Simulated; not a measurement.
# Lu2N2Se4Tl2Co4, PBE: a self-consistent calculation at fixed positions

Program: an electronic-structure code (development build), plane waves with its own PAW datasets. The cell is a stack of two films. It was generated, and needn't be a real material.

## Input

Lengths are in Å, energies in eV and positions fractional. Keys for the starting density, mixing and convergence are left out.

```yaml
crystal:
  lattice:
    - [4.45565, 0.090564, 0.024849]
    - [-0.075921, -3.595555, 0.061929]
    - [0.096768, -0.287687, 16.710176]
  atoms:
    - { symbol: Lu, position: [0.023403, 0.962216, 0.055386] }
    - { symbol: Lu, position: [0.588527, 0.481076, 0.149137] }
    - { symbol: "N", position: [0.532116, 0.886387, 0.042455] }
    - { symbol: "N", position: [0.086819, 0.420797, 0.148186] }
    - { symbol: Se, position: [0.261645, 0.475495, 0.410283] }
    - { symbol: Se, position: [0.722545, 0.05587, 0.785686] }
    - { symbol: Se, position: [0.754449, 0.964519, 0.549146] }
    - { symbol: Se, position: [0.258346, 0.482515, 0.929829] }
    - { symbol: Tl, position: [0.739481, 0.00298, 0.281169] }
    - { symbol: Tl, position: [0.232957, 0.566775, 0.668423] }
    - { symbol: Co, position: [0.28331, 0.975581, 0.484589] }
    - { symbol: Co, position: [0.774297, 0.442901, 0.855725] }
    - { symbol: Co, position: [0.783482, 0.459276, 0.48285] }
    - { symbol: Co, position: [0.234438, 0.960193, 0.856302] }
kpoints:
  mp_grid: { grid: [4, 5, 1], shift: [0.0, 0.0, 0.5] }
magnetization:
  spin_polarized: false
scf:
  occupations: { method: fermi_dirac }
  lower_state_search: "off"
hamiltonian:
  pseudopotentials: { kind: paw }
  xc: pbe
basis:
  ecutwfc: 420
```

## Result

- Free energy: -95502.8334 eV per cell, -6821.6310 eV per atom (its zero depends on the PAW datasets)
- Energy extrapolated to zero smearing: -95502.6286 eV per cell
- Valence electrons: 218
- k-points at the start of the run: 11
- Spin: not polarised

Electrons near each atom are the smooth valence density's integral over a sphere (radii in Å: Lu 1.40, N 1.02, Se 1.40, Tl 1.40, Co 1.39). The spheres may overlap, only waves up to 11 Å⁻¹ are summed, and the values aren't ionic charges.

| Atom | Electrons |
|---|---|
| Lu 1 | 23.10 |
| Lu 2 | 23.18 |
| N 3 | 4.73 |
| N 4 | 4.79 |
| Se 5 | 15.34 |
| Se 6 | 15.84 |
| Se 7 | 15.58 |
| Se 8 | 15.44 |
| Tl 9 | 11.24 |
| Tl 10 | 11.16 |
| Co 11 | 17.02 |
| Co 12 | 17.44 |
| Co 13 | 17.17 |
| Co 14 | 17.04 |

Long-wave Fourier components of the smooth valence density, as its integral over the cell times exp(-iG·r), in electrons:

| h k l | d, Å | Re | Im |
|---|---|---|---|
| 0 0 1 | 16.702 | 13.5 | 6.57 |
| 0 0 2 | 8.351 | 35.7 | 11.1 |
| 0 0 3 | 5.567 | -64.1 | -19.2 |
| 1 0 0 | 4.452 | 2.87 | 6.27 |
| 1 0 1 | 4.316 | 13.5 | 3.00 |
| 1 0 -1 | 4.289 | 2.54 | -12.2 |
| 0 0 4 | 4.176 | -9.75 | -9.46 |
| 1 0 2 | 3.949 | 34.3 | -19.8 |
| 1 0 -2 | 3.909 | -2.50 | -23.9 |
| 0 1 0 | 3.592 | -0.31 | -1.42 |
| 0 1 1 | 3.537 | -0.73 | 12.7 |
| 1 0 3 | 3.498 | 10.4 | -36.6 |
| 0 1 -1 | 3.486 | 0.04 | -12.6 |
| 1 0 -3 | 3.456 | 22.7 | -24.0 |

This state isn't known to be the ground state.
